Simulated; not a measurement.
# Bi2K2F12, r2SCAN: a self-consistent calculation at fixed positions

Program: an electronic-structure code (development build), plane waves with its own PAW datasets. The cell is strained, with displaced atoms. It was generated, and needn't be a real material.

## Input

Lengths are in Å, energies in eV and positions fractional. Keys for the starting density, mixing and convergence are left out.

```yaml
crystal:
  lattice:
    - [5.25955, 0.094422, -0.004732]
    - [0.094422, 5.368591, 0.017906]
    - [-0.009079, 0.034359, 10.25375]
  atoms:
    - { symbol: Bi, position: [0.018085, 0.008295, 0.263505] }
    - { symbol: Bi, position: [0.989541, 0.970871, 0.756434] }
    - { symbol: K, position: [0.504752, 0.568395, 0.984968] }
    - { symbol: K, position: [0.472896, 0.503944, 0.491152] }
    - { symbol: F, position: [0.248579, 0.686566, 0.248355] }
    - { symbol: F, position: [0.731062, 0.719112, 0.763547] }
    - { symbol: F, position: [0.743344, 0.317891, 0.257532] }
    - { symbol: F, position: [0.319582, 0.269599, 0.736868] }
    - { symbol: F, position: [0.320679, 0.154346, 0.083285] }
    - { symbol: F, position: [0.123034, 0.703513, 0.91031] }
    - { symbol: F, position: [0.755879, 0.847779, 0.098116] }
    - { symbol: F, position: [0.863067, 0.266101, 0.911823] }
    - { symbol: F, position: [0.727347, 0.120368, 0.607791] }
    - { symbol: F, position: [0.900031, 0.729342, 0.362762] }
    - { symbol: F, position: [0.265642, 0.88808, 0.602447] }
    - { symbol: F, position: [0.094595, 0.307099, 0.377819] }
kpoints:
  mp_grid: { grid: [4, 4, 2], shift: [0.5, 0.5, 0.0] }
magnetization:
  spin_polarized: false
scf:
  occupations: { method: gaussian, width: 0.2958 }
  lower_state_search: "off"
hamiltonian:
  pseudopotentials: { kind: paw }
  xc: r2scan
basis:
  ecutwfc: 500
```

## Result

- Free energy: -37620.1438 eV per cell, -2351.2590 eV per atom (its zero depends on the PAW datasets)
- Energy extrapolated to zero smearing: -37620.1015 eV per cell
- Valence electrons: 132
- k-points at the start of the run: 16
- Spin: not polarised

Electrons near each atom are the smooth valence density's integral over a sphere (radii in Å: Bi 1.40, K 1.40, F 0.96). The spheres may overlap, only waves up to 11 Å⁻¹ are summed, and the values aren't ionic charges.

| Atom | Electrons |
|---|---|
| Bi 1 | 12.76 |
| Bi 2 | 12.58 |
| K 3 | 7.92 |
| K 4 | 7.81 |
| F 5 | 6.66 |
| F 6 | 6.72 |
| F 7 | 6.63 |
| F 8 | 6.56 |
| F 9 | 6.53 |
| F 10 | 6.64 |
| F 11 | 6.60 |
| F 12 | 6.57 |
| F 13 | 6.63 |
| F 14 | 6.74 |
| F 15 | 6.64 |
| F 16 | 6.68 |

Long-wave Fourier components of the smooth valence density, as its integral over the cell times exp(-iG·r), in electrons:

| h k l | d, Å | Re | Im |
|---|---|---|---|
| 0 0 1 | 10.254 | 2.26 | -1.36 |
| 0 1 0 | 5.366 | 13.2 | 4.32 |
| 1 0 0 | 5.257 | 20.2 | 0.18 |
| 0 0 2 | 5.127 | -20.5 | 5.46 |
| 0 1 1 | 4.768 | -2.30 | 9.56 |
| 0 1 -1 | 4.741 | -0.02 | -1.65 |
| 1 0 -1 | 4.682 | 0.47 | 9.10 |
| 1 0 1 | 4.674 | -2.71 | -3.13 |
| 1 1 0 | 3.824 | 24.1 | 5.03 |
| 0 1 2 | 3.719 | -20.5 | -20.2 |
| 0 1 -2 | 3.694 | -16.5 | 19.1 |
| 1 -1 0 | 3.690 | 23.5 | -2.12 |
| 1 0 -2 | 3.674 | -23.0 | -23.8 |
| 1 0 2 | 3.667 | -26.5 | 19.0 |

This state isn't known to be the ground state.
